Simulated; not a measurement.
# S2Te4Bi4, r2SCAN: a self-consistent calculation at fixed positions

Program: an electronic-structure code (development build), plane waves with its own PAW datasets. The cell is a crystal's, with a point defect. It was generated, and needn't be a real material.

## Input

Lengths are in Å, energies in eV and positions fractional. Keys for the starting density, mixing and convergence are left out.

```yaml
crystal:
  lattice:
    - [0.879228, -6.377207, 3.604776]
    - [0.899836, -2.110542, -3.805232]
    - [9.45527, 4.286246, 0.096805]
  atoms:
    - { symbol: S, position: [0.983485, 0.045651, 0.997654] }
    - { symbol: S, position: [0.501285, 0.484421, 0.988407] }
    - { symbol: Te, position: [0.446844, 0.970861, 0.230884] }
    - { symbol: Bi, position: [0.885069, 0.595171, 0.170286] }
    - { symbol: Bi, position: [0.111128, 0.526982, 0.811516] }
    - { symbol: Bi, position: [0.566534, 0.982744, 0.806115] }
    - { symbol: Bi, position: [0.307991, 0.49837, 0.401142] }
    - { symbol: Te, position: [0.820211, 0.040615, 0.393238] }
    - { symbol: Te, position: [0.20742, 0.009926, 0.608851] }
    - { symbol: Te, position: [0.72517, 0.48095, 0.61718] }
kpoints:
  mp_grid: { grid: [3, 4, 2], shift: [0.5, 0.5, 0.0] }
magnetization:
  spin_polarized: false
scf:
  occupations: { method: fermi_dirac }
  lower_state_search: "off"
hamiltonian:
  pseudopotentials: { kind: paw }
  xc: r2scan
basis:
  ecutwfc: 500
```

## Result

- Free energy: -79435.7937 eV per cell, -7943.5794 eV per atom (its zero depends on the PAW datasets)
- Energy extrapolated to zero smearing: -79435.7774 eV per cell
- Valence electrons: 136
- k-points at the start of the run: 12
- Spin: not polarised

Electrons near each atom are the smooth valence density's integral over a sphere (radii in Å: S 1.32, Te 1.40, Bi 1.40). The spheres may overlap, only waves up to 11 Å⁻¹ are summed, and the values aren't ionic charges.

| Atom | Electrons |
|---|---|
| S 1 | 5.08 |
| S 2 | 5.10 |
| Te 3 | 13.95 |
| Bi 4 | 12.58 |
| Bi 5 | 12.57 |
| Bi 6 | 12.58 |
| Bi 7 | 12.68 |
| Te 8 | 14.00 |
| Te 9 | 14.09 |
| Te 10 | 14.03 |

Long-wave Fourier components of the smooth valence density, as the integral over the cell of the density times exp(-iG·r), in electrons:

| h k l | d, Å | Re | Im |
|---|---|---|---|
| 0 0 1 | 10.067 | -16.3 | 1.43 |
| 1 0 0 | 7.155 | -2.66 | 2.55 |
| 1 0 -1 | 6.646 | -5.22 | 0.35 |
| 1 0 1 | 5.259 | 5.45 | 4.60 |
| 0 0 2 | 5.034 | -16.1 | 1.42 |
| 1 0 -2 | 4.689 | 2.45 | 5.34 |
| 0 1 0 | 4.442 | 4.01 | 4.23 |
| 0 1 -1 | 4.089 | -8.04 | 11.9 |
| 0 1 1 | 4.040 | 0.07 | 1.02 |
| 1 1 0 | 3.794 | -11.7 | -0.74 |
| 1 -1 0 | 3.754 | -13.4 | -2.09 |
| 1 1 -1 | 3.731 | -24.8 | 3.46 |
| 1 0 2 | 3.713 | 13.2 | -4.03 |
| 2 0 -1 | 3.664 | -7.30 | 1.50 |

This state isn't known to be the ground state.
